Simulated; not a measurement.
# NH, a composed functional: a self-consistent calculation at fixed positions

Program: an electronic-structure code (development build), plane waves with its own PAW datasets. The system is an isolated atom, molecule or cluster in a periodic box.

## Input

Lengths are in Å, energies in eV and positions fractional. Keys for the starting density, mixing and convergence are left out.

```yaml
crystal:
  lattice:
    - [9.036507, 0.0, 0.0]
    - [0.0, 9.002943, 0.0]
    - [0.0, 0.0, 8.341235]
  atoms:
    - { symbol: "N", position: [0.541718403, 0.52748402, 0.476645262], spin: 2.0 }
    - { symbol: H, position: [0.458281597, 0.47251598, 0.523354738] }
kpoints:
  mp_grid: { grid: [1, 1, 1], shift: [0.0, 0.0, 0.0] }
magnetization:
  spin_polarized: true
scf:
  occupations: { method: fermi_dirac, width: 0.0704 }
hamiltonian:
  pseudopotentials: { kind: paw }
  xc: { exchange: r2scan, correlation: pbe }
basis:
  ecutwfc: 500
```

## Result

- Free energy: -397.3309 eV per cell, -198.6654 eV per atom (its zero depends on the PAW datasets)
- Energy extrapolated to zero smearing: -397.3309 eV per cell
- Valence electrons: 6
- k-points at the start of the run: 1
- Spin: collinear
- Total spin moment of the cell: about 2.0 μB

Electrons near each atom are the smooth valence density's integral over a sphere (radii in Å: N 1.02, H 0.66). The spheres may overlap, only waves up to 11 Å⁻¹ are summed, and the values aren't ionic charges. The spin moments are the program's own, from other spheres that don't overlap.

| Atom | Electrons | Spin moment, μB |
|---|---|---|
| N 1 | 4.57 | 0.45 |
| H 2 | 1.05 | -0.01 |

Long-wave Fourier components of the smooth valence density, as its integral over the cell times exp(-iG·r), in electrons:

| h k l | d, Å | Re | Im |
|---|---|---|---|
| 1 0 0 | 9.037 | -5.48 | 1.14 |
| 0 1 0 | 9.003 | -5.60 | 0.76 |
| 0 0 1 | 8.341 | -5.58 | -0.64 |
| 1 1 0 | 6.378 | 4.86 | -1.74 |
| 1 -1 0 | 6.378 | 5.40 | -0.37 |
| 1 0 1 | 6.129 | 5.34 | -0.47 |
| 1 0 -1 | 6.129 | 4.89 | -1.63 |
| 0 1 1 | 6.119 | 5.37 | -0.11 |
| 0 1 -1 | 6.119 | 5.07 | -1.29 |
| 1 1 1 | 5.066 | -4.88 | 1.11 |
| 1 1 -1 | 5.066 | -4.19 | 2.10 |
| 1 -1 1 | 5.066 | -5.11 | -0.22 |
| 1 -1 -1 | 5.066 | -4.96 | 0.91 |
| 2 0 0 | 4.518 | 4.19 | -1.84 |

This state isn't known to be the ground state.
